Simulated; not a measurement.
# PtCoO2, r2SCAN +U: a self-consistent calculation at fixed positions

Program: an electronic-structure code (development build), plane waves with its own PAW datasets. The cell is a known structure type with other elements put in, then strained and with its atoms displaced. It was generated, and needn't be a real material.

## Input

Lengths are in Å, energies in eV and positions fractional. Keys for the starting density, mixing and convergence are left out.

```yaml
crystal:
  lattice:
    - [1.425122, 2.459801, -0.00313]
    - [-1.436412, 2.466319, -0.002307]
    - [0.002039, -1.648615, 5.999066]
  atoms:
    - { symbol: Pt, position: [0.882916, 0.976309, 0.983475] }
    - { symbol: Co, position: [0.516476, 0.605149, 0.528706] }
    - { symbol: O, position: [0.027484, 0.118174, 0.336305] }
    - { symbol: O, position: [0.944507, 0.942136, 0.68276] }
kpoints:
  mp_grid: { grid: [7, 7, 3], shift: [0.0, 0.5, 0.0] }
magnetization:
  spin_polarized: true
scf:
  occupations: { method: fermi_dirac }
hamiltonian:
  pseudopotentials: { kind: paw }
  xc: r2scan
  hubbard:
    projectors: all-electron-ortho-atomic
    sites: [{ species: Co, l: d, u_eff: 1.84 }]
basis:
  ecutwfc: 500
```

## Result

- Free energy: -18801.9343 eV per cell, -4700.4836 eV per atom (its zero depends on the PAW datasets)
- Energy extrapolated to zero smearing: -18801.9259 eV per cell
- Valence electrons: 47
- k-points at the start of the run: 74
- Spin: collinear
- Total spin moment of the cell: about 0.0 μB

Electrons near each atom are the smooth valence density's integral over a sphere (radii in Å: Pt 1.40, Co 1.39, O 0.95). The spheres may overlap, only waves up to 11 Å⁻¹ are summed, and the values aren't ionic charges. The spin moments are the program's own, from other spheres that don't overlap.

| Atom | Electrons | Spin moment, μB |
|---|---|---|
| Pt 1 | 17.14 | 0.00 |
| Co 2 | 17.79 | 0.01 |
| O 3 | 5.72 | -0.02 |
| O 4 | 5.90 | 0.02 |

Eigenvalues of the Hubbard occupation matrices (spin up; spin down):

- Co 2 3d: 0.31 0.37 0.98 0.99 0.99; 0.31 0.37 0.98 0.99 0.99

Long-wave Fourier components of the smooth valence density, as its integral over the cell times exp(-iG·r), in electrons:

| h k l | d, Å | Re | Im |
|---|---|---|---|
| 0 0 1 | 5.997 | -4.79 | 4.64 |
| 0 0 2 | 2.999 | 17.3 | -1.47 |
| 0 1 0 | 2.456 | 6.04 | 6.91 |
| 1 0 0 | 2.446 | 2.57 | 7.56 |
| 1 1 -1 | 2.441 | -0.71 | 12.0 |
| 0 1 -1 | 2.390 | 18.5 | -4.76 |
| 1 0 -1 | 2.382 | 16.0 | 5.49 |
| 1 1 0 | 2.374 | 18.1 | -1.69 |
| 0 1 1 | 2.171 | 8.21 | -4.39 |
| 1 0 1 | 2.163 | 10.1 | 2.37 |
| 1 1 -2 | 2.162 | 8.55 | 0.45 |
| 0 1 -2 | 2.042 | -8.31 | 2.86 |
| 1 0 -2 | 2.038 | -8.17 | -0.07 |
| 1 1 1 | 2.030 | -7.96 | 14.3 |

This state isn't known to be the ground state.
